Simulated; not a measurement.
# F5CrCs2, PBE +U: a self-consistent calculation at fixed positions

Program: an electronic-structure code (development build), plane waves with its own PAW datasets. The cell is a crystal's, with a point defect. It was generated, and needn't be a real material.

## Input

Lengths are in Å, energies in eV and positions fractional. Keys for the starting density, mixing and convergence are left out.

```yaml
crystal:
  lattice:
    - [-0.127528, 4.213558, 4.511165]
    - [4.132713, -0.036576, 4.420213]
    - [4.383023, 4.372916, -0.286886]
  atoms:
    - { symbol: F, position: [0.788418, 0.177587, 0.203318] }
    - { symbol: F, position: [0.19888, 0.756903, 0.229673] }
    - { symbol: F, position: [0.210929, 0.751383, 0.83905] }
    - { symbol: F, position: [0.796748, 0.172544, 0.81955] }
    - { symbol: F, position: [0.185189, 0.199447, 0.81524] }
    - { symbol: Cr, position: [0.033488, 0.976345, 0.029347] }
    - { symbol: Cs, position: [0.243231, 0.224511, 0.256756] }
    - { symbol: Cs, position: [0.761438, 0.788305, 0.749988] }
kpoints:
  mp_grid: { grid: [4, 4, 4], shift: [0.0, 0.5, 0.0] }
magnetization:
  spin_polarized: true
scf:
  occupations: { method: methfessel_paxton, width: 0.0214 }
hamiltonian:
  pseudopotentials: { kind: paw }
  xc: pbe
  hubbard:
    projectors: atomic
    sites: [{ species: Cr, l: d, u: 2.37, j: 0.78 }]
basis:
  ecutwfc: 420
```

## Result

- Free energy: -18765.3546 eV per cell, -2345.6693 eV per atom (its zero depends on the PAW datasets)
- Energy extrapolated to zero smearing: -18765.3546 eV per cell
- Valence electrons: 67
- k-points at the start of the run: 32
- Spin: collinear
- Total spin moment of the cell: about 3.0 μB

Electrons near each atom are the smooth valence density's integral over a sphere (radii in Å: F 0.96, Cr 1.40, Cs 1.40). The spheres may overlap, only waves up to 11 Å⁻¹ are summed, and the values aren't ionic charges. The spin moments are the program's own, from other spheres that don't overlap.

| Atom | Electrons | Spin moment, μB |
|---|---|---|
| F 1 | 6.83 | 0.05 |
| F 2 | 6.88 | 0.05 |
| F 3 | 6.77 | 0.04 |
| F 4 | 6.73 | 0.02 |
| F 5 | 6.76 | 0.03 |
| Cr 6 | 16.50 | 1.92 |
| Cs 7 | 6.70 | 0.00 |
| Cs 8 | 6.71 | 0.00 |

Eigenvalues of the Hubbard occupation matrices (spin up; spin down):

- Cr 6 3d: 0.38 0.46 0.97 0.97 0.98; 0.23 0.24 0.27 0.35 0.44

Long-wave Fourier components of the smooth valence density, as the integral over the cell of the density times exp(-iG·r), in electrons:

| h k l | d, Å | Re | Im |
|---|---|---|---|
| 0 0 1 | 5.352 | 23.1 | 2.88 |
| 1 0 0 | 5.101 | 21.8 | -8.42 |
| 0 1 0 | 4.967 | 22.0 | -3.32 |
| 1 1 1 | 4.922 | 19.9 | -7.95 |
| 1 1 0 | 4.593 | 21.2 | 1.50 |
| 0 1 1 | 4.309 | 9.88 | -0.43 |
| 1 0 1 | 4.307 | 8.21 | -4.01 |
| 1 0 -1 | 3.283 | 15.4 | -3.71 |
| 0 1 -1 | 3.210 | 13.1 | -0.42 |
| 1 1 2 | 3.086 | 3.57 | -4.01 |
| 2 1 1 | 3.078 | 12.3 | -8.21 |
| 1 2 1 | 3.019 | 12.5 | -4.27 |
| 1 -1 0 | 3.008 | 1.44 | 1.49 |
| 1 1 -1 | 2.847 | 12.2 | 5.92 |

This state isn't known to be the ground state.
